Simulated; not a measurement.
# CsO10Ba2Ni3, a composed functional: a self-consistent calculation at fixed positions

Program: an electronic-structure code (development build), plane waves with its own PAW datasets. The cell is a known structure type with other elements put in, then strained and with its atoms displaced. It was generated, and needn't be a real material.

## Input

Lengths are in Å, energies in eV and positions fractional. Keys for the starting density, mixing and convergence are left out.

```yaml
crystal:
  lattice:
    - [3.876098, -0.00557, -0.035708]
    - [-0.00557, 3.83972, -0.002516]
    - [-0.139895, -0.009855, 15.319609]
  atoms:
    - { symbol: Cs, position: [0.522382, 0.533699, 0.499291] }
    - { symbol: O, position: [0.962606, 0.994632, 0.39529] }
    - { symbol: O, position: [0.994071, 0.999755, 0.603137] }
    - { symbol: O, position: [0.997215, 0.508736, 0.267348] }
    - { symbol: O, position: [0.46754, 0.000287, 0.269311] }
    - { symbol: O, position: [0.012583, 0.47439, 0.740311] }
    - { symbol: O, position: [0.523212, 0.01325, 0.740266] }
    - { symbol: Ba, position: [0.476393, 0.509572, 0.153449] }
    - { symbol: Ba, position: [0.507902, 0.495991, 0.862867] }
    - { symbol: Ni, position: [0.985488, 0.031094, 0.295476] }
    - { symbol: Ni, position: [0.980358, 0.00451, 0.700832] }
    - { symbol: O, position: [0.982697, 0.007215, 0.120518] }
    - { symbol: O, position: [0.01593, 0.008565, 0.880037] }
    - { symbol: O, position: [0.00391, 0.507873, 0.997484] }
    - { symbol: O, position: [0.511336, 0.040672, 0.002936] }
    - { symbol: Ni, position: [0.996564, 0.968305, 0.997582] }
kpoints:
  mp_grid: { grid: [5, 5, 2], shift: [0.5, 0.0, 0.5] }
magnetization:
  spin_polarized: false
scf:
  occupations: { method: fermi_dirac, width: 0.0783 }
  lower_state_search: "off"
hamiltonian:
  pseudopotentials: { kind: paw }
  xc:
    exchange: { pbe: { weight: 1.0, kappa: 1.047, mu: 0.1033 } }
    correlation: pbesol
basis:
  ecutwfc: 420
```

## Result

- Free energy: -40222.7426 eV per cell, -2513.9214 eV per atom (its zero depends on the PAW datasets)
- Energy extrapolated to zero smearing: -40222.5564 eV per cell
- Valence electrons: 143
- k-points at the start of the run: 25
- Spin: not polarised

Electrons near each atom are the smooth valence density's integral over a sphere (radii in Å: Cs 1.40, O 0.95, Ba 1.40, Ni 1.38). The spheres may overlap, only waves up to 11 Å⁻¹ are summed, and the values aren't ionic charges.

| Atom | Electrons |
|---|---|
| Cs 1 | 6.68 |
| O 2 | 5.70 |
| O 3 | 5.78 |
| O 4 | 5.52 |
| O 5 | 5.50 |
| O 6 | 5.46 |
| O 7 | 5.46 |
| Ba 8 | 7.44 |
| Ba 9 | 7.46 |
| Ni 10 | 19.09 |
| Ni 11 | 19.18 |
| O 12 | 5.49 |
| O 13 | 5.53 |
| O 14 | 5.55 |
| O 15 | 5.49 |
| Ni 16 | 18.86 |

Long-wave Fourier components of the smooth valence density, as its integral over the cell times exp(-iG·r), in electrons:

| h k l | d, Å | Re | Im |
|---|---|---|---|
| 0 0 1 | 15.318 | 19.4 | -0.51 |
| 0 0 2 | 7.659 | -15.4 | 1.60 |
| 0 0 3 | 5.106 | 36.4 | 2.96 |
| 1 0 0 | 3.876 | 49.4 | 4.64 |
| 0 1 0 | 3.840 | 48.9 | -1.54 |
| 0 0 4 | 3.829 | 31.3 | 1.09 |
| 1 0 -1 | 3.774 | 5.05 | -2.67 |
| 1 0 1 | 3.741 | 2.72 | -1.68 |
| 0 1 -1 | 3.726 | 3.65 | 1.04 |
| 0 1 1 | 3.723 | 2.74 | 2.05 |
| 1 0 -2 | 3.484 | -7.61 | -0.11 |
| 0 1 -2 | 3.434 | -8.97 | 6.82 |
| 1 0 2 | 3.433 | -7.87 | -0.61 |
| 0 1 2 | 3.431 | -6.67 | 5.37 |

This state isn't known to be the ground state.
